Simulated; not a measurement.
# LuSi2Ru2, PBE: a self-consistent calculation at fixed positions

Program: an electronic-structure code (development build), plane waves with its own PAW datasets. The cell is a slab in vacuum. It was generated, and needn't be a real material.

## Input

Lengths are in Å, energies in eV and positions fractional. Keys for the starting density, mixing and convergence are left out.

```yaml
crystal:
  lattice:
    - [5.518224, 0.0, 0.0]
    - [1.536488, -3.821759, 0.0]
    - [0.0, 0.0, 16.441988]
  atoms:
    - { symbol: Lu, position: [0.166434, 0.928242, 0.113321] }
    - { symbol: Si, position: [0.539472, 0.224569, 0.198327] }
    - { symbol: Si, position: [0.825264, 0.559318, 0.022508] }
    - { symbol: Ru, position: [0.577336, 0.218002, 0.062543] }
    - { symbol: Ru, position: [0.718411, 0.636397, 0.17491] }
kpoints:
  mp_grid: { grid: [4, 5, 1], shift: [0.0, 0.0, 0.0] }
magnetization:
  spin_polarized: false
scf:
  occupations: { method: methfessel_paxton, width: 0.1304 }
  lower_state_search: "off"
hamiltonian:
  pseudopotentials: { kind: paw }
  xc: pbe
basis:
  ecutwfc: 420
```

## Result

- Free energy: -27759.4388 eV per cell, -5551.8878 eV per atom (its zero depends on the PAW datasets)
- Energy extrapolated to zero smearing: -27759.4356 eV per cell
- Valence electrons: 65
- k-points at the start of the run: 11
- Spin: not polarised

Electrons near each atom are the smooth valence density's integral over a sphere (radii in Å: Lu 1.40, Si 1.40, Ru 1.40). The spheres may overlap, only waves up to 11 Å⁻¹ are summed, and the values aren't ionic charges.

| Atom | Electrons |
|---|---|
| Lu 1 | 22.74 |
| Si 2 | 3.85 |
| Si 3 | 3.23 |
| Ru 4 | 15.25 |
| Ru 5 | 15.28 |

Long-wave Fourier components of the smooth valence density, as its integral over the cell times exp(-iG·r), in electrons:

| h k l | d, Å | Re | Im |
|---|---|---|---|
| 0 0 1 | 16.442 | 45.2 | -40.2 |
| 0 0 2 | 8.221 | 5.76 | -48.7 |
| 0 0 3 | 5.481 | -19.8 | -28.6 |
| 1 0 0 | 5.120 | -5.11 | 3.78 |
| 1 0 1 | 4.888 | -0.76 | 2.14 |
| 1 0 -1 | 4.888 | -6.33 | -1.93 |
| 1 0 2 | 4.346 | -4.54 | -3.36 |
| 1 0 -2 | 4.346 | 0.29 | -4.96 |
| 0 0 4 | 4.111 | -20.9 | -5.54 |
| 0 1 0 | 3.822 | 10.7 | 4.66 |
| 1 1 0 | 3.821 | 11.0 | -8.27 |
| 1 0 3 | 3.741 | -14.7 | 0.44 |
| 1 0 -3 | 3.741 | 5.78 | 1.21 |
| 0 1 1 | 3.723 | 17.5 | -5.55 |

This state isn't known to be the ground state.
